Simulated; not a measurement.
# Ba2CoO6W, a composed functional: a self-consistent calculation at fixed positions

Program: an electronic-structure code (development build), plane waves with its own PAW datasets. The cell is strained, with displaced atoms. It was generated, and needn't be a real material.

## Input

Lengths are in Å, energies in eV and positions fractional. Keys for the starting density, mixing and convergence are left out.

```yaml
crystal:
  lattice:
    - [0.149251, 4.089908, 4.213115]
    - [4.05786, 0.024992, 4.337374]
    - [4.116685, 4.272992, -0.033833]
  atoms:
    - { symbol: Ba, position: [0.258642, 0.254961, 0.245806] }
    - { symbol: Ba, position: [0.75049, 0.732316, 0.756537] }
    - { symbol: Co, position: [0.979954, 0.973572, 0.015786] }
    - { symbol: O, position: [0.754491, 0.259601, 0.267327] }
    - { symbol: O, position: [0.263952, 0.728523, 0.255982] }
    - { symbol: O, position: [0.27972, 0.726372, 0.734353] }
    - { symbol: O, position: [0.729131, 0.247477, 0.769594] }
    - { symbol: O, position: [0.267865, 0.273352, 0.714802] }
    - { symbol: O, position: [0.739612, 0.749979, 0.285034] }
    - { symbol: W, position: [0.509935, 0.485571, 0.510672] }
kpoints:
  mp_grid: { grid: [4, 4, 4], shift: [0.0, 0.5, 0.5] }
magnetization:
  spin_polarized: false
scf:
  occupations: { method: fermi_dirac, width: 0.0453 }
  lower_state_search: "off"
hamiltonian:
  pseudopotentials: { kind: paw }
  xc:
    exchange: { pbe: { weight: 1.0, kappa: 0.912, mu: 0.1516 } }
    correlation: pbe
basis:
  ecutwfc: 420
```

## Result

- Free energy: -30530.4746 eV per cell, -3053.0475 eV per atom (its zero depends on the PAW datasets)
- Energy extrapolated to zero smearing: -30530.4528 eV per cell
- Valence electrons: 87
- k-points at the start of the run: 32
- Spin: not polarised

Electrons near each atom are the smooth valence density's integral over a sphere (radii in Å: Ba 1.40, Co 1.39, O 0.95, W 1.40). The spheres may overlap, only waves up to 11 Å⁻¹ are summed, and the values aren't ionic charges.

| Atom | Electrons |
|---|---|
| Ba 1 | 7.37 |
| Ba 2 | 7.37 |
| Co 3 | 16.41 |
| O 4 | 5.69 |
| O 5 | 5.60 |
| O 6 | 5.71 |
| O 7 | 5.65 |
| O 8 | 5.64 |
| O 9 | 5.62 |
| W 10 | 13.14 |

Long-wave Fourier components of the smooth valence density, as its integral over the cell times exp(-iG·r), in electrons:

| h k l | d, Å | Re | Im |
|---|---|---|---|
| 0 0 1 | 4.900 | 1.73 | -0.86 |
| 1 1 1 | 4.854 | 4.14 | 3.24 |
| 0 1 0 | 4.801 | 0.83 | 1.47 |
| 1 0 0 | 4.619 | 1.15 | 2.54 |
| 1 1 0 | 4.289 | 22.8 | 5.66 |
| 1 0 1 | 4.163 | 22.9 | -1.24 |
| 0 1 1 | 4.008 | 23.1 | -0.38 |
| 0 1 -1 | 3.046 | 17.7 | 4.48 |
| 1 1 2 | 2.964 | 17.0 | 0.79 |
| 1 2 1 | 2.963 | 16.6 | 7.60 |
| 2 1 1 | 2.932 | 16.2 | 2.21 |
| 1 0 -1 | 2.895 | 16.9 | 4.63 |
| 1 -1 0 | 2.816 | 16.4 | 0.26 |
| 1 2 0 | 2.594 | 6.00 | 4.10 |

This state isn't known to be the ground state.
